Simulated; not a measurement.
# TlCs2F6Ho, a composed functional: a self-consistent calculation at fixed positions

Program: an electronic-structure code (development build), plane waves with its own PAW datasets. The cell is a known structure type with other elements put in, at an estimated volume. It was generated, and needn't be a real material.

## Input

Lengths are in Å, energies in eV and positions fractional. Keys for the starting density, mixing and convergence are left out.

```yaml
crystal:
  lattice:
    - [0.0, 4.820427, 4.820427]
    - [4.820427, 0.0, 4.820427]
    - [4.820427, 4.820427, 0.0]
  atoms:
    - { symbol: Tl, position: [0.5, 0.5, 0.5] }
    - { symbol: Cs, position: [0.25, 0.25, 0.25] }
    - { symbol: Cs, position: [0.75, 0.75, 0.75] }
    - { symbol: F, position: [0.782, 0.218, 0.218] }
    - { symbol: F, position: [0.218, 0.782, 0.218] }
    - { symbol: F, position: [0.218, 0.782, 0.782] }
    - { symbol: F, position: [0.782, 0.218, 0.782] }
    - { symbol: F, position: [0.218, 0.218, 0.782] }
    - { symbol: F, position: [0.782, 0.782, 0.218] }
    - { symbol: Ho, position: [0.0, 0.0, 0.0] }
kpoints:
  mp_grid: { grid: [3, 3, 3], shift: [0.0, 0.0, 0.0] }
magnetization:
  spin_polarized: false
scf:
  occupations: { method: fermi_dirac }
  lower_state_search: standard
hamiltonian:
  pseudopotentials: { kind: paw }
  xc: { exchange: r2scan, correlation: pbesol }
basis:
  ecutwfc: 500
```

## Result

- Free energy: -39086.7195 eV per cell, -3908.6719 eV per atom (its zero depends on the PAW datasets)
- Energy extrapolated to zero smearing: -39086.5337 eV per cell
- Valence electrons: 94
- k-points at the start of the run: 14 (the crystal's symmetry wasn't imposed)
- Spin: not polarised

Electrons near each atom are the smooth valence density's integral over a sphere (radii in Å: Tl 1.40, Cs 1.40, F 0.96, Ho 1.40). The spheres may overlap, only waves up to 11 Å⁻¹ are summed, and the values aren't ionic charges.

| Atom | Electrons |
|---|---|
| Tl 1 | 11.14 |
| Cs 2 | 6.67 |
| Cs 3 | 6.67 |
| F 4 | 6.76 |
| F 5 | 6.76 |
| F 6 | 6.76 |
| F 7 | 6.76 |
| F 8 | 6.76 |
| F 9 | 6.76 |
| Ho 10 | 19.28 |

Long-wave Fourier components of the smooth valence density, as its integral over the cell times exp(-iG·r), in electrons:

| h k l | d, Å | Re | Im |
|---|---|---|---|
| 0 0 1 | 5.566 | 15.3 | 0.00 |
| 0 1 0 | 5.566 | 15.3 | 0.00 |
| 1 0 0 | 5.566 | 15.3 | 0.00 |
| 1 1 1 | 5.566 | 15.3 | 0.00 |
| 0 1 1 | 4.820 | 29.8 | 0.00 |
| 1 0 1 | 4.820 | 29.8 | 0.00 |
| 1 1 0 | 4.820 | 29.8 | 0.00 |
| 0 1 -1 | 3.409 | 20.0 | 0.00 |
| 1 0 -1 | 3.409 | 20.0 | 0.00 |
| 1 1 2 | 3.409 | 20.0 | 0.00 |
| 1 2 1 | 3.409 | 20.0 | 0.00 |
| 1 -1 0 | 3.409 | 20.0 | 0.00 |
| 2 1 1 | 3.409 | 20.0 | 0.00 |
| 1 2 2 | 2.907 | 4.61 | 0.00 |

This state isn't known to be the ground state.
